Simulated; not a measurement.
# Tb2Ru2Ca3, PBE: a self-consistent calculation at fixed positions

Program: an electronic-structure code (development build), plane waves with its own PAW datasets. The cell is a known structure type with other elements put in, at an estimated volume. It was generated, and needn't be a real material.

## Input

Lengths are in Å, energies in eV and positions fractional. Keys for the starting density, mixing and convergence are left out.

```yaml
crystal:
  lattice:
    - [4.329326, 0.0, 0.0]
    - [2.164663, -11.535476, 0.0]
    - [0.0, 0.0, -3.980591]
  atoms:
    - { symbol: Tb, position: [0.17641, 0.64718, 0.0] }
    - { symbol: Tb, position: [0.82359, 0.35282, 0.0] }
    - { symbol: Ru, position: [0.28698, 0.42604, 0.5] }
    - { symbol: Ru, position: [0.71302, 0.57396, 0.5] }
    - { symbol: Ca, position: [0.4198, 0.1604, 0.5] }
    - { symbol: Ca, position: [0.5802, 0.8396, 0.5] }
    - { symbol: Ca, position: [0.0, 0.0, 0.0] }
kpoints:
  mp_grid: { grid: [4, 2, 5], shift: [0.0, 0.0, 0.0] }
magnetization:
  spin_polarized: false
scf:
  occupations: { method: fermi_dirac }
  lower_state_search: "off"
hamiltonian:
  pseudopotentials: { kind: paw }
  xc: pbe
basis:
  ecutwfc: 420
```

## Result

- Free energy: -37084.5332 eV per cell, -5297.7905 eV per atom (its zero depends on the PAW datasets)
- Energy extrapolated to zero smearing: -37083.6331 eV per cell
- Valence electrons: 100
- k-points at the start of the run: 18
- Spin: not polarised

Electrons near each atom are the smooth valence density's integral over a sphere (radii in Å: Tb 1.40, Ru 1.40, Ca 1.40). The spheres may overlap, only waves up to 11 Å⁻¹ are summed, and the values aren't ionic charges.

| Atom | Electrons |
|---|---|
| Tb 1 | 16.83 |
| Tb 2 | 16.83 |
| Ru 3 | 14.95 |
| Ru 4 | 14.95 |
| Ca 5 | 8.48 |
| Ca 6 | 8.48 |
| Ca 7 | 8.47 |

Long-wave Fourier components of the smooth valence density, as its integral over the cell times exp(-iG·r), in electrons:

| h k l | d, Å | Re | Im |
|---|---|---|---|
| 0 1 0 | 11.536 | -30.0 | 0.00 |
| 0 2 0 | 5.768 | 8.84 | 0.00 |
| 1 0 0 | 4.255 | 1.74 | 0.00 |
| 1 1 0 | 4.255 | 1.74 | 0.00 |
| 0 0 1 | 3.981 | -2.85 | 0.00 |
| 0 3 0 | 3.845 | 15.0 | 0.00 |
| 1 2 0 | 3.773 | -5.91 | 0.00 |
| 1 -1 0 | 3.773 | -5.91 | 0.00 |
| 0 1 1 | 3.763 | 3.81 | 0.00 |
| 0 1 -1 | 3.763 | 3.81 | 0.00 |
| 0 2 1 | 3.276 | -8.00 | 0.00 |
| 0 2 -1 | 3.276 | -8.00 | 0.00 |
| 1 3 0 | 3.157 | 14.5 | 0.00 |
| 1 -2 0 | 3.157 | 14.5 | 0.00 |

This state isn't known to be the ground state.
